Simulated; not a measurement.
# WCr, HSE06: a self-consistent calculation at fixed positions

Program: an electronic-structure code (development build), plane waves with its own PAW datasets. The cell is a known structure type with other elements put in, at an estimated volume. It was generated, and needn't be a real material.

## Input

Lengths are in Å, energies in eV and positions fractional. Keys for the starting density, mixing and convergence are left out.

```yaml
crystal:
  lattice:
    - [3.09721472, 0.0, 0.0]
    - [-1.54860686, 2.68226855, 0.0]
    - [0.0, 0.0, 3.03095443]
  atoms:
    - { symbol: W, position: [0.0, 0.0, 0.0], spin: 1.0 }
    - { symbol: Cr, position: [0.6667, 0.3333, 0.5], spin: 3.0 }
kpoints:
  mp_grid: { grid: [7, 7, 6], shift: [0, 0, 0] }
magnetization:
  spin_polarized: true
scf:
  occupations: { method: fermi_dirac, width: 0.0535 }
hamiltonian:
  pseudopotentials: { kind: paw }
  xc: hse06
basis:
  ecutwfc: 420
```

## Result

- Free energy: -13758.8420 eV per cell, -6879.4210 eV per atom (its zero depends on the PAW datasets)
- Energy extrapolated to zero smearing: -13758.8395 eV per cell
- Valence electrons: 28
- k-points at the start of the run: 64
- Spin: collinear
- Total spin moment of the cell: about -0.9 μB

Electrons near each atom are the smooth valence density's integral over a sphere (radii in Å: W 1.40, Cr 1.40). The spheres may overlap, only waves up to 11 Å⁻¹ are summed, and the values aren't ionic charges. The spin moments are the program's own, from other spheres that don't overlap.

| Atom | Electrons | Spin moment, μB |
|---|---|---|
| W 1 | 13.25 | 0.32 |
| Cr 2 | 14.82 | -1.29 |

Long-wave Fourier components of the smooth valence density, as its integral over the cell times exp(-iG·r), in electrons:

| h k l | d, Å | Re | Im |
|---|---|---|---|
| 0 0 1 | 3.031 | -2.09 | 0.00 |
| 0 1 0 | 2.682 | 2.08 | -7.57 |
| 1 0 0 | 2.682 | 2.08 | 7.57 |
| 1 -1 0 | 2.682 | 2.07 | -7.57 |
| 0 1 1 | 2.009 | 7.19 | 5.69 |
| 0 1 -1 | 2.009 | 7.19 | 5.69 |
| 1 0 1 | 2.009 | 7.19 | -5.69 |
| 1 0 -1 | 2.009 | 7.19 | -5.69 |
| 1 -1 1 | 2.009 | 7.19 | 5.69 |
| 1 -1 -1 | 2.009 | 7.19 | 5.69 |
| 1 1 0 | 1.549 | 6.71 | 0.00 |
| 1 -2 0 | 1.549 | 6.71 | 0.00 |
| 2 -1 0 | 1.549 | 6.71 | 0.00 |
| 0 0 2 | 1.516 | 6.22 | 0.00 |

This state isn't known to be the ground state.
